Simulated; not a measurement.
# Na2Sn2Dy2, PBE: a self-consistent calculation at fixed positions

Program: an electronic-structure code (development build), plane waves with its own PAW datasets. The cell is a known structure type with other elements put in, then strained and with its atoms displaced. It was generated, and needn't be a real material.

## Input

Lengths are in Å, energies in eV and positions fractional. Keys for the starting density, mixing and convergence are left out.

```yaml
crystal:
  lattice:
    - [4.627506, 0.003408, 0.027189]
    - [-2.310802, 4.171596, -0.030297]
    - [0.042638, -0.030246, 7.492856]
  atoms:
    - { symbol: Na, position: [0.691698, 0.346727, 0.290923] }
    - { symbol: Na, position: [0.325707, 0.675841, 0.798406] }
    - { symbol: Sn, position: [0.640694, 0.320257, 0.712259] }
    - { symbol: Sn, position: [0.314331, 0.667088, 0.218864] }
    - { symbol: Dy, position: [0.953736, 0.998494, 0.016637] }
    - { symbol: Dy, position: [0.934594, 0.954382, 0.503448] }
kpoints:
  mp_grid: { grid: [5, 4, 3], shift: [0.5, 0.5, 0.0] }
magnetization:
  spin_polarized: false
scf:
  occupations: { method: fermi_dirac }
  lower_state_search: "off"
hamiltonian:
  pseudopotentials: { kind: paw }
  xc: pbe
basis:
  ecutwfc: 420
```

## Result

- Free energy: -36225.7762 eV per cell, -6037.6294 eV per atom (its zero depends on the PAW datasets)
- Energy extrapolated to zero smearing: -36224.9693 eV per cell
- Valence electrons: 86
- k-points at the start of the run: 30
- Spin: not polarised

Electrons near each atom are the smooth valence density's integral over a sphere (radii in Å: Na 1.40, Sn 1.40, Dy 1.40). The spheres may overlap, only waves up to 11 Å⁻¹ are summed, and the values aren't ionic charges.

| Atom | Electrons |
|---|---|
| Na 1 | 8.64 |
| Na 2 | 8.59 |
| Sn 3 | 12.43 |
| Sn 4 | 12.47 |
| Dy 5 | 17.89 |
| Dy 6 | 17.89 |

Long-wave Fourier components of the smooth valence density, as its integral over the cell times exp(-iG·r), in electrons:

| h k l | d, Å | Re | Im |
|---|---|---|---|
| 0 0 1 | 7.492 | -0.23 | -1.73 |
| 0 1 0 | 4.173 | 12.7 | 4.65 |
| 1 0 0 | 4.050 | 11.7 | 9.20 |
| 1 -1 0 | 4.044 | 10.4 | 4.87 |
| 0 0 2 | 3.746 | -1.28 | -4.16 |
| 0 1 -1 | 3.658 | -4.10 | 2.77 |
| 0 1 1 | 3.633 | 5.29 | 3.53 |
| 1 -1 1 | 3.580 | 3.97 | 9.24 |
| 1 0 1 | 3.572 | -1.98 | -12.5 |
| 1 0 -1 | 3.553 | 3.65 | -4.65 |
| 1 -1 -1 | 3.538 | -5.68 | 8.40 |
| 0 1 -2 | 2.799 | 36.4 | 6.89 |
| 0 1 2 | 2.777 | 33.9 | -0.13 |
| 1 -1 2 | 2.768 | 35.9 | 1.93 |

This state isn't known to be the ground state.
